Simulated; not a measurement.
# FeMn2, PBE: a self-consistent calculation at fixed positions

Program: an electronic-structure code (development build), plane waves with its own PAW datasets. The cell is a known structure type with other elements put in, at an estimated volume. It was generated, and needn't be a real material.

## Input

Lengths are in Å, energies in eV and positions fractional. Keys for the starting density, mixing and convergence are left out.

```yaml
crystal:
  lattice:
    - [2.68412903, 0.0, 0.0]
    - [-1.34206451, 2.32452393, 0.0]
    - [0.0, 0.0, 6.57461301]
  atoms:
    - { symbol: Fe, position: [0.0, 0.0, 0.0], spin: 2.6, spin_axis: [-0.12482, -0.79566, -0.59274] }
    - { symbol: Mn, position: [0.333333333, 0.666666667, 0.333333333], spin: 2.92, spin_axis: [0.81723, 0.54918, 0.17473] }
    - { symbol: Mn, position: [0.666666667, 0.333333333, 0.666666667], spin: 2.92, spin_axis: [0.01832, 0.02088, -0.99961] }
kpoints:
  mp_grid: { grid: [8, 8, 3], shift: [0.0, 0.0, 0.5] }
magnetization:
  noncollinear: true
  spin_orbit: false
scf:
  occupations: { method: fermi_dirac }
hamiltonian:
  pseudopotentials: { kind: paw }
  xc: pbe
basis:
  ecutwfc: 420
```

## Result

The moments were held by a constraint that the input above leaves out: spin_locking {"lock_directions": true}.

- Free energy: -12277.1871 eV per cell, -4092.3957 eV per atom (its zero depends on the PAW datasets)
- Energy extrapolated to zero smearing: -12277.1109 eV per cell
- Valence electrons: 46
- k-points at the start of the run: 45
- Spin: spinor wavefunctions
- Total spin moment of the cell: about (2.0, -0.3, -3.8) μB

Electrons near each atom are the smooth valence density's integral over a sphere (radii in Å: Fe 1.40, Mn 1.40). The spheres may overlap, only waves up to 11 Å⁻¹ are summed, and the values aren't ionic charges. The spin moments are the program's own, under a smooth weight round each atom that overlaps its neighbours', so an atom can show some of a neighbour's spin and they needn't add up to the total.

| Atom | Electrons | Spin moment (x, y, z), μB |
|---|---|---|
| Fe 1 | 15.59 | -0.28, -1.85, -1.40 |
| Mn 2 | 14.51 | 2.12, 1.42, 0.44 |
| Mn 3 | 14.51 | 0.06, 0.06, -2.66 |

Long-wave Fourier components of the smooth valence density, as its integral over the cell times exp(-iG·r), in electrons:

| h k l | d, Å | Re | Im |
|---|---|---|---|
| 0 0 1 | 6.575 | 1.03 | 0.00 |
| 0 0 2 | 3.287 | 1.05 | 0.00 |
| 1 -1 0 | 2.325 | 0.96 | 0.00 |
| 0 1 0 | 2.325 | 0.96 | 0.00 |
| 1 0 0 | 2.325 | 0.96 | 0.00 |
| 0 1 1 | 2.192 | 25.4 | 0.00 |
| 0 1 -1 | 2.192 | 0.94 | 0.00 |
| 1 0 1 | 2.192 | 0.94 | 0.00 |
| 1 0 -1 | 2.192 | 25.4 | 0.00 |
| 1 -1 1 | 2.192 | 25.4 | 0.00 |
| 1 -1 -1 | 2.192 | 0.94 | 0.00 |
| 0 0 3 | 2.192 | 25.4 | 0.00 |
| 1 -1 2 | 1.898 | 0.85 | 0.01 |
| 1 -1 -2 | 1.898 | 22.0 | 0.00 |
